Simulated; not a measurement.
# Ba2CuCO2, PBE0: a self-consistent calculation at fixed positions

Program: an electronic-structure code (development build), plane waves with its own PAW datasets. The cell is a known structure type with other elements put in, then strained and with its atoms displaced. It was generated, and needn't be a real material.

## Input

Lengths are in Å, energies in eV and positions fractional. Keys for the starting density, mixing and convergence are left out.

```yaml
crystal:
  lattice:
    - [2.123402, 3.470599, -0.011616]
    - [-2.097578, 3.45569, 0.002315]
    - [-0.039722, -2.320755, 9.147809]
  atoms:
    - { symbol: Ba, position: [0.22413, 0.268634, 0.77554] }
    - { symbol: Ba, position: [0.748333, 0.818661, 0.246234] }
    - { symbol: Cu, position: [0.496912, 0.525975, 0.494086], spin: 1.0 }
    - { symbol: C, position: [0.953762, 0.044293, 0.999555] }
    - { symbol: O, position: [0.40791, 0.459903, 0.307181] }
    - { symbol: O, position: [0.530266, 0.584022, 0.679662] }
kpoints:
  mp_grid: { grid: [5, 5, 2], shift: [0, 0, 0] }
magnetization:
  spin_polarized: true
scf:
  occupations: { method: fermi_dirac }
hamiltonian:
  pseudopotentials: { kind: paw }
  xc: pbe0
basis:
  ecutwfc: 420
```

## Result

- Free energy: -19915.7894 eV per cell, -3319.2982 eV per atom (its zero depends on the PAW datasets)
- Energy extrapolated to zero smearing: -19915.7894 eV per cell
- Valence electrons: 55
- k-points at the start of the run: 26
- Spin: collinear
- Total spin moment of the cell: about 3.0 μB

Electrons near each atom are the smooth valence density's integral over a sphere (radii in Å: Ba 1.40, Cu 1.40, C 1.06, O 0.95). The spheres may overlap, only waves up to 11 Å⁻¹ are summed, and the values aren't ionic charges. The spin moments are the program's own, from other spheres that don't overlap.

| Atom | Electrons | Spin moment, μB |
|---|---|---|
| Ba 1 | 7.41 | 0.05 |
| Ba 2 | 7.50 | 0.03 |
| Cu 3 | 19.82 | 0.01 |
| C 4 | 3.20 | 2.28 |
| O 5 | 5.83 | 0.02 |
| O 6 | 5.79 | 0.02 |

Long-wave Fourier components of the smooth valence density, as its integral over the cell times exp(-iG·r), in electrons:

| h k l | d, Å | Re | Im |
|---|---|---|---|
| 0 0 1 | 9.145 | -17.6 | -0.99 |
| 0 0 2 | 4.572 | 0.49 | 2.22 |
| 1 0 0 | 3.582 | -21.5 | -1.24 |
| 0 1 0 | 3.564 | -20.7 | 2.70 |
| 1 0 -1 | 3.503 | 16.5 | 0.21 |
| 0 1 -1 | 3.472 | 16.4 | -3.37 |
| 1 1 -1 | 3.437 | -24.4 | 2.97 |
| 1 1 0 | 3.356 | 16.7 | -0.23 |
| 1 0 1 | 3.189 | 25.2 | 1.75 |
| 0 1 1 | 3.188 | 24.6 | -5.14 |
| 1 1 -2 | 3.095 | 23.5 | -3.52 |
| 0 0 3 | 3.048 | -5.61 | -0.10 |
| 1 0 -2 | 3.029 | -10.6 | 1.45 |
| 0 1 -2 | 3.000 | -10.9 | 2.33 |

This state isn't known to be the ground state.
